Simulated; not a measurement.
# Co4O8H4, PBE +U: a self-consistent calculation at fixed positions

Program: an electronic-structure code (development build), plane waves with its own PAW datasets. The cell is a known structure type with other elements put in, at an estimated volume. It was generated, and needn't be a real material.

## Input

Lengths are in Å, energies in eV and positions fractional. Keys for the starting density, mixing and convergence are left out.

```yaml
crystal:
  lattice:
    - [4.83058559, 0.0, 2.97564921]
    - [0.0, 4.27022968, 0.0]
    - [4.83058559, 0.0, -2.97564921]
  atoms:
    - { symbol: Co, position: [0.0, 0.2617, 0.0] }
    - { symbol: Co, position: [0.5, 0.2617, 0.5] }
    - { symbol: Co, position: [0.0, 0.7383, 0.5] }
    - { symbol: Co, position: [0.5, 0.7383, 0.0] }
    - { symbol: O, position: [0.1894, 0.4814, 0.1894] }
    - { symbol: O, position: [0.6894, 0.4814, 0.6894] }
    - { symbol: O, position: [0.1894, 0.5186, 0.6894] }
    - { symbol: O, position: [0.6894, 0.5186, 0.1894] }
    - { symbol: O, position: [0.3354, 0.0142, 0.3354] }
    - { symbol: O, position: [0.8354, 0.0142, 0.8354] }
    - { symbol: O, position: [0.3354, 0.9858, 0.8354] }
    - { symbol: O, position: [0.8354, 0.9858, 0.3354] }
    - { symbol: H, position: [0.26375, 0.211, 0.26375] }
    - { symbol: H, position: [0.76375, 0.211, 0.76375] }
    - { symbol: H, position: [0.26375, 0.789, 0.76375] }
    - { symbol: H, position: [0.76375, 0.789, 0.26375] }
kpoints:
  mp_grid: { grid: [4, 4, 4], shift: [0.0, 0.0, 0.0] }
magnetization:
  spin_polarized: true
scf:
  occupations: { method: fermi_dirac }
hamiltonian:
  pseudopotentials: { kind: paw }
  xc: pbe
  hubbard:
    projectors: all-electron-ortho-atomic
    sites: [{ species: Co, l: d, u_eff: 5.07 }]
basis:
  ecutwfc: 420
```

## Result

- Free energy: -25092.8559 eV per cell, -1568.3035 eV per atom (its zero depends on the PAW datasets)
- Energy extrapolated to zero smearing: -25092.7965 eV per cell
- Valence electrons: 120
- k-points at the start of the run: 21
- Spin: collinear
- Total spin moment of the cell: about -8.0 μB

Electrons near each atom are the smooth valence density's integral over a sphere (radii in Å: Co 1.39, O 0.95, H 0.66). The spheres may overlap, only waves up to 11 Å⁻¹ are summed, and the values aren't ionic charges. The spin moments are the program's own, from other spheres that don't overlap.

| Atom | Electrons | Spin moment, μB |
|---|---|---|
| Co 1 | 17.09 | -2.11 |
| Co 2 | 17.09 | -2.11 |
| Co 3 | 17.09 | -2.11 |
| Co 4 | 17.09 | -2.11 |
| O 5 | 5.70 | 0.13 |
| O 6 | 5.70 | 0.13 |
| O 7 | 5.70 | 0.13 |
| O 8 | 5.70 | 0.13 |
| O 9 | 5.80 | 0.06 |
| O 10 | 5.80 | 0.06 |
| O 11 | 5.80 | 0.06 |
| O 12 | 5.80 | 0.06 |
| H 13 | 0.89 | 0.00 |
| H 14 | 0.89 | 0.00 |
| H 15 | 0.89 | 0.00 |
| H 16 | 0.89 | 0.00 |

Long-wave Fourier components of the smooth valence density, as the integral over the cell of the density times exp(-iG·r), in electrons:

| h k l | d, Å | Re | Im |
|---|---|---|---|
| 0 1 0 | 4.270 | -3.46 | 0.00 |
| 1 1 1 | 3.199 | 0.38 | -46.4 |
| 1 -1 1 | 3.199 | -0.38 | 46.4 |
| 0 0 2 | 2.534 | 24.6 | 3.26 |
| 2 0 0 | 2.534 | 24.6 | 3.26 |
| 1 1 -1 | 2.441 | 0.00 | -48.7 |
| 1 -1 -1 | 2.441 | 0.00 | 48.7 |
| 2 0 2 | 2.415 | 38.2 | 1.74 |
| 0 1 2 | 2.179 | -0.09 | 21.1 |
| 0 1 -2 | 2.179 | -0.09 | -21.1 |
| 2 1 0 | 2.179 | -0.09 | 21.1 |
| 2 -1 0 | 2.179 | -0.09 | 21.1 |
| 0 2 0 | 2.135 | -15.3 | 0.00 |
| 2 1 2 | 2.102 | -10.3 | -23.6 |

This state isn't known to be the ground state.
